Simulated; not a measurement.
# Ga8Sc4, PBE: a self-consistent calculation at fixed positions

Program: an electronic-structure code (development build), plane waves with its own PAW datasets. The cell is strained, with displaced atoms. It was generated, and needn't be a real material.

## Input

Lengths are in Å, energies in eV and positions fractional. Keys for the starting density, mixing and convergence are left out.

```yaml
crystal:
  lattice:
    - [2.175581, 3.481459, 3.974209]
    - [3.928967, -6.437427, -0.21831]
    - [2.505517, 3.426761, -4.101094]
  atoms:
    - { symbol: Ga, position: [0.675986, 0.498012, 0.366911] }
    - { symbol: Ga, position: [0.16867, 0.987279, 0.848692] }
    - { symbol: Ga, position: [0.87031, 0.214465, 0.563266] }
    - { symbol: Ga, position: [0.384517, 0.749602, 0.053775] }
    - { symbol: Ga, position: [0.826825, 0.037341, 0.193173] }
    - { symbol: Ga, position: [0.347191, 0.519673, 0.661206] }
    - { symbol: Ga, position: [0.61279, 0.230349, 0.933617] }
    - { symbol: Ga, position: [0.112735, 0.777327, 0.446981] }
    - { symbol: Sc, position: [0.142209, 0.362365, 0.057655] }
    - { symbol: Sc, position: [0.633187, 0.847276, 0.540442] }
    - { symbol: Sc, position: [0.276282, 0.136326, 0.470264] }
    - { symbol: Sc, position: [0.787993, 0.611808, 0.906356] }
kpoints:
  mp_grid: { grid: [4, 3, 3], shift: [0.5, 0.0, 0.5] }
magnetization:
  spin_polarized: false
scf:
  occupations: { method: fermi_dirac }
  lower_state_search: "off"
hamiltonian:
  pseudopotentials: { kind: paw }
  xc: pbe
basis:
  ecutwfc: 420
```

## Result

- Free energy: -38811.2486 eV per cell, -3234.2707 eV per atom (its zero depends on the PAW datasets)
- Energy extrapolated to zero smearing: -38811.1356 eV per cell
- Valence electrons: 148
- k-points at the start of the run: 18
- Spin: not polarised

Electrons near each atom are the smooth valence density's integral over a sphere (radii in Å: Ga 1.40, Sc 1.40). The spheres may overlap, only waves up to 11 Å⁻¹ are summed, and the values aren't ionic charges.

| Atom | Electrons |
|---|---|
| Ga 1 | 12.12 |
| Ga 2 | 12.14 |
| Ga 3 | 12.32 |
| Ga 4 | 12.08 |
| Ga 5 | 12.25 |
| Ga 6 | 12.25 |
| Ga 7 | 12.11 |
| Ga 8 | 12.19 |
| Sc 9 | 9.45 |
| Sc 10 | 9.61 |
| Sc 11 | 9.70 |
| Sc 12 | 9.46 |

Long-wave Fourier components of the smooth valence density, as its integral over the cell times exp(-iG·r), in electrons:

| h k l | d, Å | Re | Im |
|---|---|---|---|
| 0 1 0 | 6.849 | 4.12 | -0.79 |
| 0 0 1 | 5.698 | -4.96 | 3.81 |
| 1 0 0 | 5.360 | -1.24 | 1.25 |
| 1 -1 0 | 5.176 | 3.13 | 3.67 |
| 0 1 -1 | 5.074 | -3.72 | -0.11 |
| 1 -1 1 | 4.124 | -2.61 | 2.34 |
| 1 0 -1 | 4.027 | -16.2 | 2.14 |
| 0 1 1 | 3.911 | 3.71 | -5.24 |
| 1 0 1 | 3.792 | 5.38 | -6.20 |
| 1 1 0 | 3.653 | 25.4 | -8.99 |
| 1 -1 -1 | 3.593 | -12.1 | -0.69 |
| 1 -2 0 | 3.482 | -8.45 | 0.52 |
| 0 2 0 | 3.424 | -3.02 | -8.73 |
| 1 1 -1 | 3.361 | -4.48 | 0.14 |

This state isn't known to be the ground state.
